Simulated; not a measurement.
# Tl2Sc6B2, a composed functional: a self-consistent calculation at fixed positions

Program: an electronic-structure code (development build), plane waves with its own PAW datasets. The cell is a slab in vacuum. It was generated, and needn't be a real material.

## Input

Lengths are in Å, energies in eV and positions fractional. Keys for the starting density, mixing and convergence are left out.

```yaml
crystal:
  lattice:
    - [6.424383, 0.0, 0.0]
    - [-0.395035, 4.58892, 0.0]
    - [0.0, 0.0, 22.0069216]
  atoms:
    - { symbol: Tl, position: [0.36458, 0.020701, 0.46208203] }
    - { symbol: Tl, position: [0.839788, 0.008286, 0.61375788] }
    - { symbol: Sc, position: [0.631201, 0.501864, 0.38624212] }
    - { symbol: Sc, position: [0.102079, 0.509164, 0.53782499] }
    - { symbol: Sc, position: [0.12339, 0.518394, 0.38805091] }
    - { symbol: Sc, position: [0.588783, 0.505134, 0.54024334] }
    - { symbol: Sc, position: [0.868377, 0.007228, 0.46210746] }
    - { symbol: Sc, position: [0.335741, 0.000546, 0.61277799] }
    - { symbol: B, position: [0.858233, 0.505293, 0.46105763] }
    - { symbol: B, position: [0.343647, 0.509234, 0.61344953] }
kpoints:
  mp_grid: { grid: [3, 4, 1], shift: [0.5, 0.5, 0.0] }
magnetization:
  spin_polarized: false
scf:
  occupations: { method: fermi_dirac }
  lower_state_search: "off"
hamiltonian:
  pseudopotentials: { kind: paw }
  xc: { exchange: slater, correlation: lyp }
efield:
  axis: 3
  dipole_correction: true
basis:
  ecutwfc: 420
```

## Result

- Free energy: -34766.2342 eV per cell, -3476.6234 eV per atom (its zero depends on the PAW datasets)
- Energy extrapolated to zero smearing: -34766.0287 eV per cell
- Valence electrons: 98
- k-points at the start of the run: 6
- Spin: not polarised

Electrons near each atom are the smooth valence density's integral over a sphere (radii in Å: Tl 1.40, Sc 1.40, B 1.15). The spheres may overlap, only waves up to 11 Å⁻¹ are summed, and the values aren't ionic charges.

| Atom | Electrons |
|---|---|
| Tl 1 | 11.40 |
| Tl 2 | 11.27 |
| Sc 3 | 9.53 |
| Sc 4 | 9.67 |
| Sc 5 | 9.46 |
| Sc 6 | 9.61 |
| Sc 7 | 9.65 |
| Sc 8 | 9.58 |
| B 9 | 2.94 |
| B 10 | 2.64 |

Long-wave Fourier components of the smooth valence density, as its integral over the cell times exp(-iG·r), in electrons:

| h k l | d, Å | Re | Im |
|---|---|---|---|
| 0 0 1 | 22.007 | -83.6 | 2.28 |
| 0 0 2 | 11.004 | 48.2 | -2.79 |
| 0 0 3 | 7.336 | -9.71 | 0.90 |
| 1 0 0 | 6.401 | 0.32 | -0.50 |
| 1 0 1 | 6.146 | 0.72 | -0.26 |
| 1 0 -1 | 6.146 | -1.36 | 1.33 |
| 1 0 2 | 5.533 | -1.33 | 0.89 |
| 1 0 -2 | 5.533 | 2.02 | -1.95 |
| 0 0 4 | 5.502 | -15.4 | 2.35 |
| 1 0 3 | 4.823 | 1.26 | -1.47 |
| 1 0 -3 | 4.823 | -2.17 | 2.04 |
| 0 1 0 | 4.589 | -1.82 | -0.17 |
| 0 1 1 | 4.492 | 1.98 | 13.0 |
| 0 1 -1 | 4.492 | 1.26 | -12.4 |

This state isn't known to be the ground state.
